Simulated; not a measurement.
# SiCaO4La2, PBE: a self-consistent calculation at fixed positions

Program: an electronic-structure code (development build), plane waves with its own PAW datasets. The cell is a known structure type with other elements put in, at an estimated volume. It was generated, and needn't be a real material.

## Input

Lengths are in Å, energies in eV and positions fractional. Keys for the starting density, mixing and convergence are left out.

```yaml
crystal:
  lattice:
    - [-2.853209, 2.853209, 3.666716]
    - [2.853209, -2.853209, 3.666716]
    - [2.853209, 2.853209, -3.666716]
  atoms:
    - { symbol: Si, position: [0.0, 0.0, 0.0] }
    - { symbol: Ca, position: [0.5, 0.5, 0.0] }
    - { symbol: O, position: [0.331, 0.331, 0.378] }
    - { symbol: O, position: [0.669, 0.047, 0.0] }
    - { symbol: O, position: [0.953, 0.953, 0.622] }
    - { symbol: O, position: [0.047, 0.669, 0.0] }
    - { symbol: La, position: [0.75, 0.25, 0.5] }
    - { symbol: La, position: [0.25, 0.75, 0.5] }
kpoints:
  mp_grid: { grid: [4, 4, 5], shift: [0.0, 0.0, 0.5] }
magnetization:
  spin_polarized: false
scf:
  occupations: { method: fermi_dirac }
  lower_state_search: "off"
hamiltonian:
  pseudopotentials: { kind: paw }
  xc: pbe
basis:
  ecutwfc: 420
```

## Result

- Free energy: -17225.7601 eV per cell, -2153.2200 eV per atom (its zero depends on the PAW datasets)
- Energy extrapolated to zero smearing: -17225.6310 eV per cell
- Valence electrons: 60
- k-points at the start of the run: 27
- Spin: not polarised

Electrons near each atom are the smooth valence density's integral over a sphere (radii in Å: Si 1.40, Ca 1.40, O 0.95, La 1.40). The spheres may overlap, only waves up to 11 Å⁻¹ are summed, and the values aren't ionic charges.

| Atom | Electrons |
|---|---|
| Si 1 | 4.54 |
| Ca 2 | 8.59 |
| O 3 | 5.77 |
| O 4 | 5.77 |
| O 5 | 5.77 |
| O 6 | 5.77 |
| La 7 | 8.69 |
| La 8 | 8.69 |

Long-wave Fourier components of the smooth valence density, as its integral over the cell times exp(-iG·r), in electrons:

| h k l | d, Å | Re | Im |
|---|---|---|---|
| 0 1 0 | 4.504 | -0.30 | 0.00 |
| 0 1 -1 | 4.504 | -0.30 | 0.00 |
| 1 0 0 | 4.504 | -0.30 | 0.00 |
| 1 0 -1 | 4.504 | -0.30 | 0.00 |
| 0 0 1 | 4.035 | -0.83 | 0.00 |
| 1 -1 0 | 4.035 | -0.84 | 0.00 |
| 1 1 -1 | 3.667 | -6.94 | 0.00 |
| 1 -1 1 | 2.853 | 1.25 | 0.00 |
| 1 -1 -1 | 2.853 | 1.25 | 0.00 |
| 0 2 -1 | 2.714 | 12.1 | -14.0 |
| 1 1 0 | 2.714 | 12.1 | 14.0 |
| 1 1 -2 | 2.714 | 12.1 | 14.0 |
| 2 0 -1 | 2.714 | 12.1 | -14.0 |
| 0 1 1 | 2.410 | -6.71 | 7.63 |

This state isn't known to be the ground state.
